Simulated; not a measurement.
# Ce3Tl, r2SCAN +U: a self-consistent calculation at fixed positions

Program: an electronic-structure code (development build), plane waves with its own PAW datasets. The cell matches entry 1524611 of the Crystallography Open Database, at 1.028 times its volume per atom.

## Input

Lengths are in Å, energies in eV and positions fractional. Keys for the starting density, mixing and convergence are left out.

```yaml
crystal:
  lattice:
    - [5.05739035, 0.0, 0.0]
    - [0.0, 5.05739035, 0.0]
    - [0.0, 0.0, 5.05739035]
  atoms:
    - { symbol: Ce, position: [0.0, 0.5, 0.5] }
    - { symbol: Ce, position: [0.5, 0.0, 0.5] }
    - { symbol: Ce, position: [0.5, 0.5, 0.0] }
    - { symbol: Tl, position: [0.0, 0.0, 0.0] }
kpoints:
  mp_grid: { grid: [4, 4, 4], shift: [0.5, 0.5, 0.5] }
magnetization:
  spin_polarized: true
scf:
  occupations: { method: fermi_dirac }
hamiltonian:
  pseudopotentials: { kind: paw }
  xc: r2scan
  hubbard:
    projectors: all-electron-ortho-atomic
    sites: [{ species: Ce, l: f, u_eff: 3.6 }]
basis:
  ecutwfc: 500
```

## Result

- Free energy: -31227.9654 eV per cell, -7806.9913 eV per atom (its zero depends on the PAW datasets)
- Energy extrapolated to zero smearing: -31227.9122 eV per cell
- Valence electrons: 49
- k-points at the start of the run: 4
- Spin: collinear
- Total spin moment of the cell: about 4.8 μB

Electrons near each atom are the smooth valence density's integral over a sphere (radii in Å: Ce 1.40, Tl 1.40). The spheres may overlap, only waves up to 11 Å⁻¹ are summed, and the values aren't ionic charges. The spin moments are the program's own, from other spheres that don't overlap.

| Atom | Electrons | Spin moment, μB |
|---|---|---|
| Ce 1 | 9.36 | 1.41 |
| Ce 2 | 9.36 | 1.41 |
| Ce 3 | 9.36 | 1.41 |
| Tl 4 | 11.39 | -0.09 |

Long-wave Fourier components of the smooth valence density, as its integral over the cell times exp(-iG·r), in electrons:

| h k l | d, Å | Re | Im |
|---|---|---|---|
| 0 0 1 | 5.057 | 2.04 | 0.00 |
| 0 1 0 | 5.057 | 2.04 | 0.00 |
| 1 0 0 | 5.057 | 2.04 | 0.00 |
| 0 1 1 | 3.576 | 2.43 | 0.00 |
| 0 1 -1 | 3.576 | 2.43 | 0.00 |
| 1 0 1 | 3.576 | 2.43 | 0.00 |
| 1 0 -1 | 3.576 | 2.43 | 0.00 |
| 1 1 0 | 3.576 | 2.43 | 0.00 |
| 1 -1 0 | 3.576 | 2.43 | 0.00 |
| 1 1 1 | 2.920 | 19.6 | 0.00 |
| 1 1 -1 | 2.920 | 19.6 | 0.00 |
| 1 -1 1 | 2.920 | 19.6 | 0.00 |
| 1 -1 -1 | 2.920 | 19.6 | 0.00 |
| 0 0 2 | 2.529 | 15.4 | 0.00 |

This state isn't known to be the ground state. An open f shell has many self-consistent states, and a run often ends in a higher one.
